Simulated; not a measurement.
# Np2Fe4, a composed functional: a self-consistent calculation at fixed positions

Program: an electronic-structure code (development build), plane waves with its own PAW datasets. The cell matches entry 1522347 of the Crystallography Open Database, at 1.034 times its volume per atom.

## Input

Lengths are in Å, energies in eV and positions fractional. Keys for the starting density, mixing and convergence are left out.

```yaml
crystal:
  lattice:
    - [0.0, 3.611631, 3.611631]
    - [3.611631, 0.0, 3.611631]
    - [3.611631, 3.611631, 0.0]
  atoms:
    - { symbol: Np, position: [0.0, 0.0, 0.0] }
    - { symbol: Np, position: [0.25, 0.25, 0.25] }
    - { symbol: Fe, position: [0.625, 0.625, 0.625] }
    - { symbol: Fe, position: [0.125, 0.625, 0.625] }
    - { symbol: Fe, position: [0.625, 0.625, 0.125] }
    - { symbol: Fe, position: [0.625, 0.125, 0.625] }
kpoints:
  mp_grid: { grid: [3, 3, 3], shift: [0, 0, 0] }
magnetization:
  spin_polarized: false
scf:
  occupations: { method: fermi_dirac }
hamiltonian:
  pseudopotentials: { kind: paw }
  xc: { preset: r2scan0, exx: 0.206 }
basis:
  ecutwfc: 500
```

## Result

The hybrid ran on the mesh above. Its free energy and density were then corrected to a 4×4×4 mesh, by adding the change that an r2SCAN run showed between the two meshes.

- Free energy: -47056.7195 eV per cell, -7842.7866 eV per atom (its zero depends on the PAW datasets)
- Valence electrons: 94
- k-points at the start of the run: 4
- Spin: not polarised

Electrons near each atom are the smooth valence density's integral over a sphere (radii in Å: Np 1.40, Fe 1.40). The spheres may overlap, only waves up to 11 Å⁻¹ are summed, and the values aren't ionic charges.

| Atom | Electrons |
|---|---|
| Np 1 | 12.11 |
| Np 2 | 12.11 |
| Fe 3 | 15.92 |
| Fe 4 | 15.92 |
| Fe 5 | 15.92 |
| Fe 6 | 15.92 |

Long-wave Fourier components of the smooth valence density, as the integral over the cell of the density times exp(-iG·r), in electrons:

| h k l | d, Å | Re | Im |
|---|---|---|---|
| 0 1 0 | 4.170 | -9.47 | 9.47 |
| 1 0 0 | 4.170 | -9.47 | 9.47 |
| 0 0 1 | 4.170 | -9.47 | 9.47 |
| 1 1 1 | 4.170 | -9.47 | -9.47 |
| 1 -1 0 | 2.554 | 9.56 | 0.00 |
| 0 1 -1 | 2.554 | 9.56 | 0.00 |
| 1 0 -1 | 2.554 | 9.56 | 0.00 |
| 1 2 1 | 2.554 | 9.56 | 0.00 |
| 2 1 1 | 2.554 | 9.56 | 0.00 |
| 1 1 2 | 2.554 | 9.56 | 0.00 |
| 0 2 1 | 2.178 | 16.2 | 16.2 |
| 1 1 -1 | 2.178 | 16.2 | -16.2 |
| 1 2 0 | 2.178 | 16.2 | 16.2 |
| 1 -1 1 | 2.178 | 16.2 | -16.2 |

This state isn't known to be the ground state. Spin polarisation was switched off, and a magnetic state may lie much lower.
